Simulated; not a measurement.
# I2Rh2Sb4O8, r2SCAN: a self-consistent calculation at fixed positions

Program: an electronic-structure code (development build), plane waves with its own PAW datasets. The cell is a slab in vacuum. It was generated, and needn't be a real material.

## Input

Lengths are in Å, energies in eV and positions fractional. Keys for the starting density, mixing and convergence are left out.

```yaml
crystal:
  lattice:
    - [3.554525, 0.0, 0.0]
    - [-0.082924, -3.765572, 0.0]
    - [0.0, 0.0, 34.27814183]
  atoms:
    - { symbol: I, position: [0.132142, 0.024182, 0.42127785] }
    - { symbol: I, position: [0.327194, 0.086063, 0.69067911] }
    - { symbol: Rh, position: [0.057931, 0.014185, 0.28559695] }
    - { symbol: Rh, position: [0.208945, 0.101405, 0.55570157] }
    - { symbol: Sb, position: [0.670981, 0.56574, 0.48399901] }
    - { symbol: Sb, position: [0.842233, 0.649191, 0.75202857] }
    - { symbol: Sb, position: [0.600073, 0.50723, 0.35459373] }
    - { symbol: Sb, position: [0.742018, 0.600865, 0.62391721] }
    - { symbol: O, position: [0.009345, 0.518791, 0.24797144] }
    - { symbol: O, position: [0.160083, 0.580023, 0.51600014] }
    - { symbol: O, position: [0.519373, 0.010956, 0.25090114] }
    - { symbol: O, position: [0.681024, 0.068273, 0.51980414] }
    - { symbol: O, position: [0.050004, 0.523295, 0.3238643] }
    - { symbol: O, position: [0.239207, 0.58211, 0.59088453] }
    - { symbol: O, position: [0.575742, 0.022039, 0.32439503] }
    - { symbol: O, position: [0.744399, 0.072433, 0.59358861] }
kpoints:
  mp_grid: { grid: [5, 5, 1], shift: [0.5, 0.5, 0.0] }
magnetization:
  spin_polarized: false
scf:
  occupations: { method: gaussian, width: 0.0235 }
  lower_state_search: "off"
hamiltonian:
  pseudopotentials: { kind: paw }
  xc: r2scan
efield:
  axis: 3
  dipole_correction: true
basis:
  ecutwfc: 500
```

## Result

- Free energy: -58416.2957 eV per cell, -3651.0185 eV per atom (its zero depends on the PAW datasets)
- Energy extrapolated to zero smearing: -58416.2940 eV per cell
- Valence electrons: 176
- k-points at the start of the run: 13
- Spin: not polarised

Electrons near each atom are the smooth valence density's integral over a sphere (radii in Å: I 1.40, Rh 1.40, Sb 1.40, O 0.95). The spheres may overlap, only waves up to 11 Å⁻¹ are summed, and the values aren't ionic charges.

| Atom | Electrons |
|---|---|
| I 1 | 15.17 |
| I 2 | 15.11 |
| Rh 3 | 15.92 |
| Rh 4 | 16.06 |
| Sb 5 | 13.09 |
| Sb 6 | 12.79 |
| Sb 7 | 13.29 |
| Sb 8 | 13.17 |
| O 9 | 5.25 |
| O 10 | 5.71 |
| O 11 | 5.33 |
| O 12 | 5.65 |
| O 13 | 5.76 |
| O 14 | 5.71 |
| O 15 | 5.71 |
| O 16 | 5.72 |

Long-wave Fourier components of the smooth valence density, as its integral over the cell times exp(-iG·r), in electrons:

| h k l | d, Å | Re | Im |
|---|---|---|---|
| 0 0 1 | 34.278 | -102 | -5.66 |
| 0 0 2 | 17.139 | -11.8 | -2.26 |
| 0 0 3 | 11.426 | 26.3 | 19.1 |
| 0 0 4 | 8.569 | 19.2 | -24.5 |
| 0 0 5 | 6.856 | -19.2 | 10.8 |
| 0 0 6 | 5.713 | -12.6 | 4.40 |
| 0 0 7 | 4.897 | 12.3 | -5.27 |
| 0 0 8 | 4.285 | 5.90 | 0.38 |
| 0 0 9 | 3.809 | -3.20 | -0.43 |
| 0 1 0 | 3.766 | 10.4 | 3.46 |
| 0 1 1 | 3.743 | -10.3 | -5.25 |
| 0 1 -1 | 3.743 | 0.21 | 8.80 |
| 0 1 2 | 3.678 | -7.03 | -7.17 |
| 0 1 -2 | 3.678 | -2.76 | -3.05 |

This state isn't known to be the ground state.
